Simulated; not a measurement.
# Lu2Sr2Cu2S6AgO2Fe, a composed functional: a self-consistent calculation at fixed positions

Program: an electronic-structure code (development build), plane waves with its own PAW datasets. The cell is a stack of two films. It was generated, and needn't be a real material.

## Input

Lengths are in Å, energies in eV and positions fractional. Keys for the starting density, mixing and convergence are left out.

```yaml
crystal:
  lattice:
    - [3.527128, 0.157673, -0.036201]
    - [-1.285414, -6.39818, 0.085911]
    - [-0.150964, -0.169932, 14.558073]
  atoms:
    - { symbol: Lu, position: [0.209679, 0.935016, 0.521094] }
    - { symbol: Lu, position: [0.180508, 0.952023, 0.119721] }
    - { symbol: Sr, position: [0.42407, 0.412953, 0.31868] }
    - { symbol: Sr, position: [0.907414, 0.450501, 0.719807] }
    - { symbol: Cu, position: [0.74502, 0.989341, 0.312059], spin: 1.0 }
    - { symbol: Cu, position: [0.638823, 0.876558, 0.704649], spin: 1.0 }
    - { symbol: S, position: [0.820132, 0.210283, 0.470401] }
    - { symbol: S, position: [0.556833, 0.650671, 0.072614] }
    - { symbol: S, position: [0.491138, 0.646671, 0.561889] }
    - { symbol: S, position: [0.810508, 0.205609, 0.182354] }
    - { symbol: S, position: [0.121761, 0.742804, 0.323122] }
    - { symbol: S, position: [0.268923, 0.084766, 0.694969] }
    - { symbol: Ag, position: [0.067868, 0.722189, 0.943059] }
    - { symbol: O, position: [0.090278, 0.051658, 0.915029] }
    - { symbol: O, position: [0.570365, 0.332781, 0.834561] }
    - { symbol: Fe, position: [0.577552, 0.245235, 0.936732], spin: 4.0 }
kpoints:
  mp_grid: { grid: [5, 3, 2], shift: [0.5, 0.0, 0.5] }
magnetization:
  spin_polarized: true
scf:
  occupations: { method: fermi_dirac }
hamiltonian:
  pseudopotentials: { kind: paw }
  xc: { exchange: rpw86, correlation: none }
basis:
  ecutwfc: 420
```

## Result

- Free energy: -68245.1214 eV per cell, -4265.3201 eV per atom (its zero depends on the PAW datasets)
- Energy extrapolated to zero smearing: -68245.0406 eV per cell
- Valence electrons: 191
- k-points at the start of the run: 15
- Spin: collinear
- Total spin moment of the cell: about 4.5 μB

Electrons near each atom are the smooth valence density's integral over a sphere (radii in Å: Lu 1.40, Sr 1.40, Cu 1.40, S 1.32, Ag 1.40, O 0.95, Fe 1.40). The spheres may overlap, only waves up to 11 Å⁻¹ are summed, and the values aren't ionic charges. The spin moments are the program's own, from other spheres that don't overlap.

| Atom | Electrons | Spin moment, μB |
|---|---|---|
| Lu 1 | 23.02 | 0.00 |
| Lu 2 | 22.88 | 0.01 |
| Sr 3 | 8.14 | 0.00 |
| Sr 4 | 8.22 | 0.01 |
| Cu 5 | 18.63 | 0.00 |
| Cu 6 | 18.71 | 0.01 |
| S 7 | 5.45 | 0.00 |
| S 8 | 5.37 | 0.05 |
| S 9 | 5.48 | 0.00 |
| S 10 | 5.55 | 0.00 |
| S 11 | 5.50 | 0.00 |
| S 12 | 5.57 | 0.01 |
| Ag 13 | 18.00 | 0.03 |
| O 14 | 5.54 | 0.24 |
| O 15 | 5.86 | 0.29 |
| Fe 16 | 16.41 | 2.71 |

Long-wave Fourier components of the smooth valence density, as its integral over the cell times exp(-iG·r), in electrons:

| h k l | d, Å | Re | Im |
|---|---|---|---|
| 0 0 1 | 14.553 | 7.38 | 2.15 |
| 0 0 2 | 7.277 | 7.30 | 0.35 |
| 0 1 0 | 6.333 | 58.6 | 19.0 |
| 0 1 1 | 5.855 | -13.7 | -20.6 |
| 0 1 -1 | 5.761 | -9.72 | 8.75 |
| 0 0 3 | 4.851 | 12.4 | 13.0 |
| 0 1 2 | 4.831 | 23.4 | -11.7 |
| 0 1 -2 | 4.726 | -16.2 | 28.4 |
| 0 1 3 | 3.893 | -4.28 | 5.43 |
| 0 1 -3 | 3.810 | -16.3 | 13.8 |
| 0 0 4 | 3.638 | 4.88 | 10.1 |
| 1 0 0 | 3.427 | 1.60 | -5.95 |
| 1 -1 0 | 3.372 | -8.68 | -31.5 |
| 1 0 -1 | 3.347 | 13.7 | 7.42 |

This state isn't known to be the ground state.
